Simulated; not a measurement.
# F4S4Co6, LDA: a self-consistent calculation at fixed positions

Program: an electronic-structure code (development build), plane waves with its own PAW datasets. The cell is a known structure type with other elements put in, then strained and with its atoms displaced. It was generated, and needn't be a real material.

## Input

Lengths are in Å, energies in eV and positions fractional. Keys for the starting density, mixing and convergence are left out.

```yaml
crystal:
  lattice:
    - [-3.475122, 3.644377, 3.562616]
    - [3.614168, -3.659733, 3.717019]
    - [3.522462, 3.707073, -3.577973]
  atoms:
    - { symbol: F, position: [0.05485, 0.068508, 0.06848] }
    - { symbol: F, position: [0.503933, 0.002431, 0.405903] }
    - { symbol: F, position: [0.421484, 0.491853, 0.992588] }
    - { symbol: F, position: [0.005972, 0.418781, 0.499196] }
    - { symbol: S, position: [0.589134, 0.578148, 0.572452] }
    - { symbol: S, position: [0.496439, 0.994626, 0.915785] }
    - { symbol: S, position: [0.932121, 0.527585, 0.008136] }
    - { symbol: S, position: [0.997903, 0.938868, 0.494094] }
    - { symbol: Co, position: [0.268834, 0.587341, 0.34406] }
    - { symbol: Co, position: [0.748227, 0.946111, 0.186519] }
    - { symbol: Co, position: [0.315936, 0.242273, 0.559474] }
    - { symbol: Co, position: [0.175994, 0.741782, 0.923886] }
    - { symbol: Co, position: [0.560672, 0.303827, 0.248732] }
    - { symbol: Co, position: [0.910088, 0.157033, 0.738365] }
kpoints:
  mp_grid: { grid: [4, 4, 4], shift: [0.5, 0.0, 0.0] }
magnetization:
  spin_polarized: false
scf:
  occupations: { method: fermi_dirac, width: 0.0714 }
  lower_state_search: "off"
hamiltonian:
  pseudopotentials: { kind: paw }
  xc: lda
basis:
  ecutwfc: 420
```

## Result

- Free energy: -37020.3646 eV per cell, -2644.3118 eV per atom (its zero depends on the PAW datasets)
- Energy extrapolated to zero smearing: -37020.0866 eV per cell
- Valence electrons: 154
- k-points at the start of the run: 32
- Spin: not polarised

Electrons near each atom are the smooth valence density's integral over a sphere (radii in Å: F 0.96, S 1.32, Co 1.39). The spheres may overlap, only waves up to 11 Å⁻¹ are summed, and the values aren't ionic charges.

| Atom | Electrons |
|---|---|
| F 1 | 6.58 |
| F 2 | 6.58 |
| F 3 | 6.56 |
| F 4 | 6.57 |
| S 5 | 5.64 |
| S 6 | 5.64 |
| S 7 | 5.53 |
| S 8 | 5.82 |
| Co 9 | 16.49 |
| Co 10 | 16.69 |
| Co 11 | 16.61 |
| Co 12 | 16.76 |
| Co 13 | 16.72 |
| Co 14 | 16.64 |

Long-wave Fourier components of the smooth valence density, as its integral over the cell times exp(-iG·r), in electrons:

| h k l | d, Å | Re | Im |
|---|---|---|---|
| 0 1 0 | 5.194 | 5.11 | -15.5 |
| 0 1 -1 | 5.183 | 2.76 | 18.5 |
| 1 0 0 | 5.159 | -1.85 | -14.6 |
| 0 0 1 | 5.153 | -3.79 | -16.2 |
| 1 -1 0 | 5.085 | -1.30 | 17.5 |
| 1 0 -1 | 4.998 | 0.70 | -16.5 |
| 1 -1 1 | 3.675 | -9.37 | -1.67 |
| 1 1 -1 | 3.638 | -8.19 | 0.72 |
| 1 -1 -1 | 3.566 | -8.57 | -3.88 |
| 1 0 1 | 3.009 | 15.5 | 30.2 |
| 1 1 0 | 3.007 | 19.3 | 31.3 |
| 0 2 -1 | 3.003 | -13.3 | 23.6 |
| 1 -2 1 | 2.991 | -18.6 | -22.4 |
| 0 1 1 | 2.985 | 12.7 | 24.3 |

This state isn't known to be the ground state.
